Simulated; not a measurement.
# TbRh2Si2, PBE: a self-consistent calculation at fixed positions

Program: an electronic-structure code (development build), plane waves with its own PAW datasets. The cell is strained, with displaced atoms. It was generated, and needn't be a real material.

## Input

Lengths are in Å, energies in eV and positions fractional. Keys for the starting density, mixing and convergence are left out.

```yaml
crystal:
  lattice:
    - [-0.027669, 3.932688, -0.055766]
    - [3.920887, -0.027669, 0.032804]
    - [1.906113, 2.021353, -4.927947]
  atoms:
    - { symbol: Tb, position: [0.970212, 0.977178, 0.062815] }
    - { symbol: Rh, position: [0.744559, 0.241407, 0.510638] }
    - { symbol: Rh, position: [0.230434, 0.757678, 0.487467] }
    - { symbol: Si, position: [0.406145, 0.36061, 0.281106] }
    - { symbol: Si, position: [0.658342, 0.627575, 0.751225] }
kpoints:
  mp_grid: { grid: [5, 5, 4], shift: [0.0, 0.0, 0.0] }
magnetization:
  spin_polarized: false
scf:
  occupations: { method: tetrahedron }
  lower_state_search: "off"
hamiltonian:
  pseudopotentials: { kind: paw }
  xc: pbe
basis:
  ecutwfc: 420
```

## Result

- Free energy: -24019.1767 eV per cell, -4803.8353 eV per atom (its zero depends on the PAW datasets)
- Valence electrons: 61
- k-points at the start of the run: 51
- Spin: not polarised

Electrons near each atom are the smooth valence density's integral over a sphere (radii in Å: Tb 1.40, Rh 1.40, Si 1.40). The spheres may overlap, only waves up to 11 Å⁻¹ are summed, and the values aren't ionic charges.

| Atom | Electrons |
|---|---|
| Tb 1 | 17.03 |
| Rh 2 | 16.96 |
| Rh 3 | 17.01 |
| Si 4 | 4.60 |
| Si 5 | 4.21 |

Long-wave Fourier components of the smooth valence density, as its integral over the cell times exp(-iG·r), in electrons:

| h k l | d, Å | Re | Im |
|---|---|---|---|
| 0 0 1 | 4.915 | -14.5 | -6.07 |
| 1 0 1 | 3.686 | 8.08 | -2.30 |
| 0 1 0 | 3.662 | 12.2 | 1.81 |
| 0 1 1 | 3.621 | 11.1 | -3.14 |
| 1 0 0 | 3.615 | 11.8 | 3.04 |
| 1 -1 0 | 2.795 | -7.36 | -1.53 |
| 1 1 1 | 2.757 | -7.35 | -2.95 |
| 1 0 2 | 2.552 | 12.8 | -5.83 |
| 0 1 -1 | 2.534 | 7.38 | 5.28 |
| 0 1 2 | 2.494 | 7.11 | -6.13 |
| 1 0 -1 | 2.483 | 9.57 | 5.34 |
| 1 -1 1 | 2.463 | 26.3 | -1.84 |
| 0 0 2 | 2.457 | 23.1 | -6.47 |
| 1 1 2 | 2.413 | 25.4 | -2.55 |

This state isn't known to be the ground state.
